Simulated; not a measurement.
# P2Ag2K4, PBE: a self-consistent calculation at fixed positions

Program: an electronic-structure code (development build), plane waves with its own PAW datasets. The cell is strained, with displaced atoms. It was generated, and needn't be a real material.

## Input

Lengths are in Å, energies in eV and positions fractional. Keys for the starting density, mixing and convergence are left out.

```yaml
crystal:
  lattice:
    - [5.024506, 3.902375, 0.055548]
    - [5.040966, -3.923369, -0.083277]
    - [0.016853, -0.10761, -6.036196]
  atoms:
    - { symbol: P, position: [0.260768, 0.76521, 0.734166] }
    - { symbol: P, position: [0.745019, 0.261702, 0.237624] }
    - { symbol: Ag, position: [0.493861, 0.502167, 0.996652] }
    - { symbol: Ag, position: [0.503626, 0.475619, 0.538219] }
    - { symbol: K, position: [0.713327, 0.971994, 0.73277] }
    - { symbol: K, position: [0.320954, 0.014579, 0.244121] }
    - { symbol: K, position: [0.944273, 0.706096, 0.24347] }
    - { symbol: K, position: [0.021658, 0.301378, 0.736582] }
kpoints:
  mp_grid: { grid: [3, 3, 3], shift: [0.5, 0.0, 0.0] }
magnetization:
  spin_polarized: false
scf:
  occupations: { method: fermi_dirac }
  lower_state_search: "off"
hamiltonian:
  pseudopotentials: { kind: paw }
  xc: pbe
basis:
  ecutwfc: 420
```

## Result

- Free energy: -22846.2124 eV per cell, -2855.7765 eV per atom (its zero depends on the PAW datasets)
- Energy extrapolated to zero smearing: -22846.2120 eV per cell
- Valence electrons: 84
- k-points at the start of the run: 14
- Spin: not polarised

Electrons near each atom are the smooth valence density's integral over a sphere (radii in Å: P 1.39, Ag 1.40, K 1.40). The spheres may overlap, only waves up to 11 Å⁻¹ are summed, and the values aren't ionic charges.

| Atom | Electrons |
|---|---|
| P 1 | 4.42 |
| P 2 | 4.42 |
| Ag 3 | 18.17 |
| Ag 4 | 18.10 |
| K 5 | 7.85 |
| K 6 | 7.84 |
| K 7 | 7.83 |
| K 8 | 7.84 |

Long-wave Fourier components of the smooth valence density, as the integral over the cell of the density times exp(-iG·r), in electrons:

| h k l | d, Å | Re | Im |
|---|---|---|---|
| 0 1 0 | 6.188 | -23.5 | -1.67 |
| 1 0 0 | 6.164 | -25.1 | 1.82 |
| 0 0 1 | 6.033 | -0.47 | 4.33 |
| 1 1 0 | 5.033 | 26.3 | 1.58 |
| 0 1 1 | 4.389 | 3.66 | -1.24 |
| 1 0 -1 | 4.366 | 1.91 | 1.40 |
| 1 0 1 | 4.260 | -3.27 | -3.57 |
| 0 1 -1 | 4.254 | -5.72 | 6.33 |
| 1 -1 0 | 3.911 | 20.2 | -1.97 |
| 1 1 1 | 3.875 | 0.13 | 3.74 |
| 1 1 -1 | 3.854 | 1.23 | -6.90 |
| 1 -1 -1 | 3.336 | 21.7 | -2.10 |
| 1 -1 1 | 3.230 | -19.8 | 5.07 |
| 0 2 0 | 3.094 | 22.9 | 5.44 |

This state isn't known to be the ground state.
